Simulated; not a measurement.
# Ta2I4O2, a composed functional: a self-consistent calculation at fixed positions

Program: an electronic-structure code (development build), plane waves with its own PAW datasets. The cell matches entry 2004011 of the Crystallography Open Database, at 1.007 times its volume per atom.

## Input

Lengths are in Å, energies in eV and positions fractional. Keys for the starting density, mixing and convergence are left out.

```yaml
crystal:
  lattice:
    - [0.0, 3.871465, 0.0]
    - [7.669667, -1.935733, 0.0]
    - [1.979801, 0.0, -7.217124]
  atoms:
    - { symbol: Ta, position: [0.00031, 0.00062, 0.7074] }
    - { symbol: Ta, position: [0.99969, 0.99938, 0.2926] }
    - { symbol: I, position: [0.12782, 0.25564, 0.9322] }
    - { symbol: I, position: [0.87218, 0.74436, 0.0678] }
    - { symbol: I, position: [0.15473, 0.30946, 0.4143] }
    - { symbol: I, position: [0.84527, 0.69054, 0.5857] }
    - { symbol: O, position: [0.4977, 0.9954, 0.707] }
    - { symbol: O, position: [0.5023, 0.0046, 0.293] }
kpoints:
  mp_grid: { grid: [3, 1, 2], shift: [0, 0, 0] }
magnetization:
  spin_polarized: false
scf:
  occupations: { method: fermi_dirac }
hamiltonian:
  pseudopotentials: { kind: paw }
  xc: { exchange: pbe, correlation: pbe, exx: { coeff: 0.312 } }
basis:
  ecutwfc: 420
```

## Result

The hybrid ran on the mesh above. Its free energy and density were then corrected to a 5×3×3 mesh, by adding the change that a PBE run showed between the two meshes.

- Free energy: -51070.9719 eV per cell, -6383.8715 eV per atom (its zero depends on the PAW datasets)
- Valence electrons: 106
- k-points at the start of the run: 4
- Spin: not polarised

Electrons near each atom are the smooth valence density's integral over a sphere (radii in Å: Ta 1.40, I 1.40, O 0.95). The spheres may overlap, only waves up to 11 Å⁻¹ are summed, and the values aren't ionic charges.

| Atom | Electrons |
|---|---|
| Ta 1 | 11.34 |
| Ta 2 | 11.34 |
| I 3 | 15.16 |
| I 4 | 15.16 |
| I 5 | 15.18 |
| I 6 | 15.18 |
| O 7 | 5.82 |
| O 8 | 5.82 |

Long-wave Fourier components of the smooth valence density, as the integral over the cell of the density times exp(-iG·r), in electrons:

| h k l | d, Å | Re | Im |
|---|---|---|---|
| 0 1 0 | 7.396 | 21.8 | 0.00 |
| 0 0 1 | 7.217 | -7.36 | 0.00 |
| 0 1 1 | 6.023 | -2.51 | 0.00 |
| 0 1 -1 | 4.594 | 1.56 | 0.00 |
| 1 -1 0 | 3.745 | 35.8 | 0.00 |
| 1 0 0 | 3.745 | 35.8 | 0.00 |
| 0 2 1 | 3.714 | -6.39 | 0.00 |
| 0 2 0 | 3.698 | -15.4 | 0.00 |
| 0 1 2 | 3.645 | 10.7 | 0.00 |
| 0 0 2 | 3.609 | 4.88 | 0.00 |
| 1 -1 -1 | 3.419 | -0.70 | 0.00 |
| 1 0 1 | 3.419 | -0.70 | 0.00 |
| 1 0 -1 | 3.237 | 4.44 | 0.00 |
| 1 -1 1 | 3.237 | 4.44 | 0.00 |

This state isn't known to be the ground state.
